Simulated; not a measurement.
# AuBr, a composed functional: a self-consistent calculation at fixed positions

Program: an electronic-structure code (development build), plane waves with its own PAW datasets. The cell is a known structure type with other elements put in, then strained and with its atoms displaced. It was generated, and needn't be a real material.

## Input

Lengths are in Å, energies in eV and positions fractional. Keys for the starting density, mixing and convergence are left out.

```yaml
crystal:
  lattice:
    - [0.014305, 2.840123, 2.845329]
    - [2.848804, 0.001087, 2.858547]
    - [2.843466, 2.848002, 0.006425]
  atoms:
    - { symbol: Au, position: [0.044918, 0.958199, 0.960526] }
    - { symbol: Br, position: [0.42776, 0.537213, 0.546614] }
kpoints:
  mp_grid: { grid: [3, 3, 3], shift: [0, 0, 0] }
magnetization:
  spin_polarized: false
scf:
  occupations: { method: fermi_dirac }
hamiltonian:
  pseudopotentials: { kind: paw }
  xc: { exchange: pbe, correlation: pbe, exx: { coeff: 0.284 } }
basis:
  ecutwfc: 420
```

## Result

The hybrid ran on the mesh above. Its free energy and density were then corrected to a 6×6×6 mesh, by adding the change that a PBE run showed between the two meshes.

- Free energy: -15933.9984 eV per cell, -7966.9992 eV per atom (its zero depends on the PAW datasets)
- Valence electrons: 26
- k-points at the start of the run: 14
- Spin: not polarised

Electrons near each atom are the smooth valence density's integral over a sphere (radii in Å: Au 1.40, Br 1.40). The spheres may overlap, only waves up to 11 Å⁻¹ are summed, and the values aren't ionic charges.

| Atom | Electrons |
|---|---|
| Au 1 | 17.81 |
| Br 2 | 6.23 |

Long-wave Fourier components of the smooth valence density, as its integral over the cell times exp(-iG·r), in electrons:

| h k l | d, Å | Re | Im |
|---|---|---|---|
| 1 1 1 | 3.292 | 9.05 | 3.14 |
| 0 1 0 | 3.290 | 9.01 | 4.09 |
| 0 0 1 | 3.282 | 9.11 | 4.09 |
| 1 0 0 | 3.270 | 9.17 | -4.98 |
| 1 1 0 | 2.849 | 13.7 | 0.32 |
| 1 0 1 | 2.844 | 13.7 | 0.01 |
| 0 1 1 | 2.839 | 12.0 | 4.29 |
| 1 2 1 | 2.018 | 7.19 | 3.24 |
| 0 1 -1 | 2.015 | 7.99 | 0.15 |
| 1 1 2 | 2.012 | 7.18 | 3.08 |
| 2 1 1 | 2.010 | 7.90 | -0.11 |
| 1 -1 0 | 2.006 | 6.76 | -3.29 |
| 1 0 -1 | 2.004 | 6.77 | -3.16 |
| 1 2 0 | 1.721 | 5.03 | 1.31 |

This state isn't known to be the ground state.
